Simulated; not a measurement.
# H4, r2SCAN: a self-consistent calculation at fixed positions

Program: an electronic-structure code (development build), plane waves with its own PAW datasets. The cell is a known structure type with other elements put in, at an estimated volume. It was generated, and needn't be a real material.

## Input

Lengths are in Å, energies in eV and positions fractional. Keys for the starting density, mixing and convergence are left out.

```yaml
crystal:
  lattice:
    - [1.06805, 1.849916, 0.0]
    - [-1.06805, 1.849916, 0.0]
    - [0.0, 0.0, 6.917423]
  atoms:
    - { symbol: H, position: [0.0, 0.0, 0.0] }
    - { symbol: H, position: [0.0, 0.0, 0.5] }
    - { symbol: H, position: [0.33333, 0.33334, 0.75] }
    - { symbol: H, position: [0.66666, 0.66667, 0.25] }
kpoints:
  mp_grid: { grid: [9, 9, 3], shift: [0.0, 0.0, 0.5] }
magnetization:
  spin_polarized: false
scf:
  occupations: { method: fermi_dirac }
  lower_state_search: "off"
hamiltonian:
  pseudopotentials: { kind: paw }
  xc: r2scan
basis:
  ecutwfc: 500
```

## Result

- Free energy: -56.3126 eV per cell, -14.0782 eV per atom (its zero depends on the PAW datasets)
- Energy extrapolated to zero smearing: -56.2970 eV per cell
- Valence electrons: 4
- k-points at the start of the run: 24
- Spin: not polarised

Electrons near each atom are the smooth valence density's integral over a sphere (radii in Å: H 0.66). The spheres may overlap, only waves up to 11 Å⁻¹ are summed, and the values aren't ionic charges.

| Atom | Electrons |
|---|---|
| H 1 | 0.40 |
| H 2 | 0.40 |
| H 3 | 0.40 |
| H 4 | 0.40 |

Long-wave Fourier components of the smooth valence density, as its integral over the cell times exp(-iG·r), in electrons:

| h k l | d, Å | Re | Im |
|---|---|---|---|
| 0 1 0 | 1.850 | 0.25 | 0.00 |
| 1 0 0 | 1.850 | 0.25 | 0.00 |
| 1 1 0 | 1.850 | 0.25 | 0.00 |
| 0 1 1 | 1.787 | 0.39 | 0.00 |
| 0 1 -1 | 1.787 | -0.39 | 0.00 |
| 1 0 1 | 1.787 | 0.39 | 0.00 |
| 1 0 -1 | 1.787 | -0.39 | 0.00 |
| 1 1 1 | 1.787 | -0.39 | 0.00 |
| 1 1 -1 | 1.787 | 0.39 | 0.00 |
| 0 0 4 | 1.729 | 0.83 | 0.00 |
| 0 1 2 | 1.631 | 0.54 | 0.00 |
| 0 1 -2 | 1.631 | 0.54 | 0.00 |
| 1 0 2 | 1.631 | 0.54 | 0.00 |
| 1 0 -2 | 1.631 | 0.54 | 0.00 |

This state isn't known to be the ground state.
